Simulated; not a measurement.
# Sb2NRh2, PBE: a self-consistent calculation at fixed positions

Program: an electronic-structure code (development build), plane waves with its own PAW datasets. The cell is a known structure type with other elements put in, then strained and with its atoms displaced. It was generated, and needn't be a real material.

## Input

Lengths are in Å, energies in eV and positions fractional. Keys for the starting density, mixing and convergence are left out.

```yaml
crystal:
  lattice:
    - [0.015848, 4.14206, 0.007964]
    - [3.981767, 0.015848, 0.085803]
    - [1.89987, 2.069772, -4.669848]
  atoms:
    - { symbol: Sb, position: [0.37015, 0.387829, 0.229687] }
    - { symbol: Sb, position: [0.593214, 0.580965, 0.767102] }
    - { symbol: "N", position: [0.078062, 0.012862, 0.92009] }
    - { symbol: Rh, position: [0.745948, 0.257204, 0.425459] }
    - { symbol: Rh, position: [0.314023, 0.814092, 0.440472] }
kpoints:
  mp_grid: { grid: [5, 5, 4], shift: [0.5, 0.5, 0.5] }
magnetization:
  spin_polarized: false
scf:
  occupations: { method: fermi_dirac }
  lower_state_search: "off"
hamiltonian:
  pseudopotentials: { kind: paw }
  xc: pbe
basis:
  ecutwfc: 420
```

## Result

- Free energy: -26147.4347 eV per cell, -5229.4869 eV per atom (its zero depends on the PAW datasets)
- Energy extrapolated to zero smearing: -26147.3948 eV per cell
- Valence electrons: 69
- k-points at the start of the run: 50
- Spin: not polarised

Electrons near each atom are the smooth valence density's integral over a sphere (radii in Å: Sb 1.40, N 1.02, Rh 1.40). The spheres may overlap, only waves up to 11 Å⁻¹ are summed, and the values aren't ionic charges.

| Atom | Electrons |
|---|---|
| Sb 1 | 14.72 |
| Sb 2 | 13.71 |
| N 3 | 4.30 |
| Rh 4 | 17.02 |
| Rh 5 | 17.10 |

Long-wave Fourier components of the smooth valence density, as its integral over the cell times exp(-iG·r), in electrons:

| h k l | d, Å | Re | Im |
|---|---|---|---|
| 0 0 1 | 4.713 | -18.9 | -9.37 |
| 1 0 0 | 3.797 | -17.7 | -2.67 |
| 1 0 1 | 3.787 | -4.84 | -0.31 |
| 0 1 0 | 3.723 | -8.67 | -2.97 |
| 0 1 1 | 3.611 | -15.2 | -0.95 |
| 1 1 1 | 2.881 | 0.90 | 3.40 |
| 1 -1 0 | 2.858 | -0.77 | -1.73 |
| 0 1 -1 | 2.519 | 7.47 | 0.51 |
| 1 0 -1 | 2.508 | 12.3 | -3.28 |
| 1 0 2 | 2.499 | 6.86 | -0.75 |
| 1 1 0 | 2.495 | 21.3 | -7.31 |
| 1 -1 1 | 2.475 | 21.7 | 8.18 |
| 1 1 2 | 2.422 | 16.0 | 7.37 |
| 0 1 2 | 2.417 | 15.0 | 6.02 |

This state isn't known to be the ground state.
